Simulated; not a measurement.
# Sn2ZnNa6, a composed functional: a self-consistent calculation at fixed positions

Program: an electronic-structure code (development build), plane waves with its own PAW datasets. The cell is strained, with displaced atoms. It was generated, and needn't be a real material.

## Input

Lengths are in Å, energies in eV and positions fractional. Keys for the starting density, mixing and convergence are left out.

```yaml
crystal:
  lattice:
    - [0.060525, 5.502218, 0.049894]
    - [5.006518, -2.695392, -0.014652]
    - [1.288517, -0.069621, -9.014425]
  atoms:
    - { symbol: Sn, position: [0.133173, 0.310248, 0.763675] }
    - { symbol: Sn, position: [0.852645, 0.713384, 0.27469] }
    - { symbol: Zn, position: [0.984558, 0.018546, 0.992113] }
    - { symbol: Na, position: [0.478793, 0.951915, 0.729386] }
    - { symbol: Na, position: [0.543697, 0.050319, 0.273363] }
    - { symbol: Na, position: [0.280056, 0.575802, 0.052915] }
    - { symbol: Na, position: [0.714764, 0.428618, 0.945108] }
    - { symbol: Na, position: [0.269194, 0.378491, 0.432522] }
    - { symbol: Na, position: [0.785815, 0.654238, 0.621285] }
kpoints:
  mp_grid: { grid: [3, 3, 1], shift: [0, 0, 0] }
magnetization:
  spin_polarized: false
scf:
  occupations: { method: fermi_dirac }
hamiltonian:
  pseudopotentials: { kind: paw }
  xc: { exchange: pbe, correlation: pbe, exx: { coeff: 0.098 } }
basis:
  ecutwfc: 420
```

## Result

The hybrid ran on the mesh above. Its free energy and density were then corrected to a 4×4×2 mesh, by adding the change that a PBE run showed between the two meshes.

- Free energy: -24290.1851 eV per cell, -2698.9095 eV per atom (its zero depends on the PAW datasets)
- Valence electrons: 94
- k-points at the start of the run: 5
- Spin: not polarised

Electrons near each atom are the smooth valence density's integral over a sphere (radii in Å: Sn 1.40, Zn 1.40, Na 1.40). The spheres may overlap, only waves up to 11 Å⁻¹ are summed, and the values aren't ionic charges.

| Atom | Electrons |
|---|---|
| Sn 1 | 12.37 |
| Sn 2 | 12.21 |
| Zn 3 | 11.23 |
| Na 4 | 8.26 |
| Na 5 | 8.27 |
| Na 6 | 8.28 |
| Na 7 | 8.30 |
| Na 8 | 8.26 |
| Na 9 | 8.25 |

Long-wave Fourier components of the smooth valence density, as its integral over the cell times exp(-iG·r), in electrons:

| h k l | d, Å | Re | Im |
|---|---|---|---|
| 0 0 1 | 9.016 | 10.3 | 3.11 |
| 0 1 0 | 4.986 | -5.72 | 0.42 |
| 1 0 0 | 4.867 | 7.12 | 2.50 |
| 1 -1 0 | 4.768 | 14.1 | 3.74 |
| 0 1 1 | 4.647 | 15.3 | -5.06 |
| 0 0 2 | 4.508 | -8.58 | 4.70 |
| 1 0 1 | 4.379 | 14.5 | 2.74 |
| 1 -1 -1 | 4.366 | 7.13 | 3.85 |
| 1 0 -1 | 4.193 | 2.12 | -2.23 |
| 0 1 -1 | 4.126 | -7.86 | -1.24 |
| 1 -1 1 | 4.077 | -9.64 | 3.34 |
| 0 1 2 | 3.604 | 1.52 | -3.98 |
| 1 -1 -2 | 3.420 | 12.8 | -0.25 |
| 1 0 2 | 3.397 | 9.75 | -3.65 |

This state isn't known to be the ground state.
